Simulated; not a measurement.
# OF4Sn4, a composed functional: a self-consistent calculation at fixed positions

Program: an electronic-structure code (development build), plane waves with its own PAW datasets. The cell is a crystal's, with a point defect. It was generated, and needn't be a real material.

## Input

Lengths are in Å, energies in eV and positions fractional. Keys for the starting density, mixing and convergence are left out.

```yaml
crystal:
  lattice:
    - [4.701799, 4.088941, 0.004214]
    - [4.641828, -4.019911, 0.007397]
    - [0.694685, 0.00716, -5.113531]
  atoms:
    - { symbol: O, position: [0.599169, 0.565574, 0.315177] }
    - { symbol: F, position: [0.864043, 0.513389, 0.804869] }
    - { symbol: F, position: [0.519446, 0.148813, 0.184411] }
    - { symbol: F, position: [0.144424, 0.504626, 0.202208] }
    - { symbol: F, position: [0.495888, 0.829378, 0.803115] }
    - { symbol: Sn, position: [0.291535, 0.702298, 0.505319] }
    - { symbol: Sn, position: [0.706972, 0.282164, 0.472834] }
    - { symbol: Sn, position: [0.215094, 0.220447, 0.970188] }
    - { symbol: Sn, position: [0.768194, 0.774399, 0.031587] }
kpoints:
  mp_grid: { grid: [3, 3, 4], shift: [0.5, 0.5, 0.0] }
magnetization:
  spin_polarized: false
scf:
  occupations: { method: fermi_dirac }
  lower_state_search: "off"
hamiltonian:
  pseudopotentials: { kind: paw }
  xc: { exchange: r2scan, correlation: pbesol }
basis:
  ecutwfc: 500
```

## Result

- Free energy: -28006.9191 eV per cell, -3111.8799 eV per atom (its zero depends on the PAW datasets)
- Energy extrapolated to zero smearing: -28006.9143 eV per cell
- Valence electrons: 90
- k-points at the start of the run: 19
- Spin: not polarised

Electrons near each atom are the smooth valence density's integral over a sphere (radii in Å: O 0.95, F 0.96, Sn 1.40). The spheres may overlap, only waves up to 11 Å⁻¹ are summed, and the values aren't ionic charges.

| Atom | Electrons |
|---|---|
| O 1 | 5.82 |
| F 2 | 6.75 |
| F 3 | 6.73 |
| F 4 | 6.73 |
| F 5 | 6.74 |
| Sn 6 | 11.99 |
| Sn 7 | 12.25 |
| Sn 8 | 11.95 |
| Sn 9 | 12.16 |

Long-wave Fourier components of the smooth valence density, as its integral over the cell times exp(-iG·r), in electrons:

| h k l | d, Å | Re | Im |
|---|---|---|---|
| 1 0 0 | 6.144 | -11.6 | 3.82 |
| 0 1 0 | 6.056 | -13.1 | 3.19 |
| 0 0 1 | 5.114 | 6.38 | -6.46 |
| 1 1 0 | 4.630 | -10.2 | -4.12 |
| 1 0 1 | 4.115 | 8.56 | 3.77 |
| 0 1 1 | 4.086 | 2.50 | 3.41 |
| 1 -1 0 | 4.054 | -7.09 | 1.06 |
| 1 0 -1 | 3.769 | 7.58 | -4.58 |
| 0 1 -1 | 3.751 | 14.3 | -4.49 |
| 1 1 1 | 3.686 | -25.9 | -4.12 |
| 1 1 -1 | 3.225 | -52.7 | 3.75 |
| 1 -1 1 | 3.178 | 23.2 | -2.14 |
| 1 -1 -1 | 3.176 | 26.4 | 2.10 |
| 2 0 0 | 3.072 | -19.4 | -7.02 |

This state isn't known to be the ground state.
